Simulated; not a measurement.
# ReO6Gd2Er, LDA +U: a self-consistent calculation at fixed positions

Program: an electronic-structure code (development build), plane waves with its own PAW datasets. The cell is a known structure type with other elements put in, at an estimated volume. It was generated, and needn't be a real material.

## Input

Lengths are in Å, energies in eV and positions fractional. Keys for the starting density, mixing and convergence are left out.

```yaml
crystal:
  lattice:
    - [0.0, 4.02979843, 4.02979843]
    - [4.02979843, 0.0, 4.02979843]
    - [4.02979843, 4.02979843, 0.0]
  atoms:
    - { symbol: Re, position: [0.0, 0.0, 0.0], spin: 2.0 }
    - { symbol: O, position: [0.75, 0.25, 0.25] }
    - { symbol: O, position: [0.25, 0.75, 0.25] }
    - { symbol: O, position: [0.25, 0.75, 0.75] }
    - { symbol: O, position: [0.75, 0.25, 0.75] }
    - { symbol: O, position: [0.25, 0.25, 0.75] }
    - { symbol: O, position: [0.75, 0.75, 0.25] }
    - { symbol: Gd, position: [0.25, 0.25, 0.25], spin: -7.0 }
    - { symbol: Gd, position: [0.75, 0.75, 0.75], spin: -7.0 }
    - { symbol: Er, position: [0.5, 0.5, 0.5], spin: 3.0 }
kpoints:
  mp_grid: { grid: [4, 4, 4], shift: [0.0, 0.0, 0.0] }
magnetization:
  spin_polarized: true
scf:
  occupations: { method: fermi_dirac, width: 0.0361 }
hamiltonian:
  pseudopotentials: { kind: paw }
  xc: lda
  hubbard:
    projectors: all-electron-ortho-atomic
    sites:
      - { species: Er, l: f, u_eff: 4.22 }
      - { species: Gd, l: f, u_eff: 6.14 }
basis:
  ecutwfc: 420
```

## Result

- Free energy: -44062.1098 eV per cell, -4406.2110 eV per atom (its zero depends on the PAW datasets)
- Energy extrapolated to zero smearing: -44062.1000 eV per cell
- Valence electrons: 109
- k-points at the start of the run: 36 (the crystal's symmetry wasn't imposed)
- Spin: collinear
- Total spin moment of the cell: about -10.8 μB

Electrons near each atom are the smooth valence density's integral over a sphere (radii in Å: Re 1.40, O 0.95, Gd 1.40, Er 1.40). The spheres may overlap, only waves up to 11 Å⁻¹ are summed, and the values aren't ionic charges. The spin moments are the program's own, from other spheres that don't overlap.

| Atom | Electrons | Spin moment, μB |
|---|---|---|
| Re 1 | 14.30 | 0.13 |
| O 2 | 5.71 | 0.04 |
| O 3 | 5.71 | 0.04 |
| O 4 | 5.71 | 0.04 |
| O 5 | 5.71 | 0.04 |
| O 6 | 5.71 | 0.04 |
| O 7 | 5.71 | 0.04 |
| Gd 8 | 15.46 | -7.01 |
| Gd 9 | 15.46 | -7.01 |
| Er 10 | 21.24 | 2.88 |

Long-wave Fourier components of the smooth valence density, as its integral over the cell times exp(-iG·r), in electrons:

| h k l | d, Å | Re | Im |
|---|---|---|---|
| 0 0 1 | 4.653 | -6.70 | 0.00 |
| 0 1 0 | 4.653 | -6.71 | 0.00 |
| 1 0 0 | 4.653 | -6.71 | 0.00 |
| 1 1 1 | 4.653 | -6.71 | 0.00 |
| 0 1 1 | 4.030 | 12.5 | 0.00 |
| 1 0 1 | 4.030 | 12.5 | 0.00 |
| 1 1 0 | 4.030 | 12.5 | 0.00 |
| 0 1 -1 | 2.849 | 32.8 | 0.00 |
| 1 0 -1 | 2.849 | 32.8 | 0.00 |
| 1 1 2 | 2.849 | 32.8 | 0.00 |
| 1 2 1 | 2.849 | 32.9 | 0.00 |
| 1 -1 0 | 2.849 | 32.9 | 0.00 |
| 2 1 1 | 2.849 | 32.9 | 0.00 |
| 0 1 2 | 2.430 | -5.99 | 0.00 |

This state isn't known to be the ground state. An open f shell has many self-consistent states, and a run often ends in a higher one.
